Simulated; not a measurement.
# Zn2Si2Eu2, PBE: a self-consistent calculation at fixed positions

Program: an electronic-structure code (development build), plane waves with its own PAW datasets. The cell is strained, with displaced atoms. It was generated, and needn't be a real material.

## Input

Lengths are in Å, energies in eV and positions fractional. Keys for the starting density, mixing and convergence are left out.

```yaml
crystal:
  lattice:
    - [2.203048, 3.857676, -0.020857]
    - [-2.212863, 3.863343, -0.017998]
    - [-0.005724, -0.044929, 8.959858]
  atoms:
    - { symbol: Zn, position: [0.337856, 0.390158, 0.271205] }
    - { symbol: Zn, position: [0.595852, 0.760562, 0.72492] }
    - { symbol: Si, position: [0.364205, 0.315879, 0.748511] }
    - { symbol: Si, position: [0.653919, 0.747589, 0.26089] }
    - { symbol: Eu, position: [0.957359, 0.047965, 0.003124] }
    - { symbol: Eu, position: [0.003088, 0.980075, 0.478317] }
kpoints:
  mp_grid: { grid: [5, 5, 2], shift: [0.5, 0.5, 0.0] }
magnetization:
  spin_polarized: false
scf:
  occupations: { method: fermi_dirac }
  lower_state_search: "off"
hamiltonian:
  pseudopotentials: { kind: paw }
  xc: pbe
basis:
  ecutwfc: 420
```

## Result

- Free energy: -25431.0046 eV per cell, -4238.5008 eV per atom (its zero depends on the PAW datasets)
- Energy extrapolated to zero smearing: -25430.0861 eV per cell
- Valence electrons: 66
- k-points at the start of the run: 26
- Spin: not polarised

Electrons near each atom are the smooth valence density's integral over a sphere (radii in Å: Zn 1.40, Si 1.40, Eu 1.40). The spheres may overlap, only waves up to 11 Å⁻¹ are summed, and the values aren't ionic charges.

| Atom | Electrons |
|---|---|
| Zn 1 | 11.31 |
| Zn 2 | 11.35 |
| Si 3 | 3.26 |
| Si 4 | 3.22 |
| Eu 5 | 14.62 |
| Eu 6 | 14.69 |

Long-wave Fourier components of the smooth valence density, as its integral over the cell times exp(-iG·r), in electrons:

| h k l | d, Å | Re | Im |
|---|---|---|---|
| 0 0 1 | 8.960 | -3.48 | -2.47 |
| 0 0 2 | 4.480 | 0.98 | 2.76 |
| 1 1 0 | 3.860 | 13.5 | 3.48 |
| 0 1 0 | 3.837 | 15.1 | 1.61 |
| 1 0 0 | 3.829 | 7.55 | 0.27 |
| 1 1 -1 | 3.558 | -12.5 | 3.89 |
| 0 1 -1 | 3.532 | 12.0 | -10.7 |
| 1 1 1 | 3.532 | 15.2 | -6.97 |
| 1 0 -1 | 3.529 | 11.8 | 7.80 |
| 0 1 1 | 3.523 | -10.9 | -0.08 |
| 1 0 1 | 3.513 | -8.66 | -1.28 |
| 0 0 3 | 2.986 | 8.11 | -4.20 |
| 1 1 -2 | 2.939 | 30.1 | -4.80 |
| 0 1 -2 | 2.920 | 20.5 | -4.79 |

This state isn't known to be the ground state.
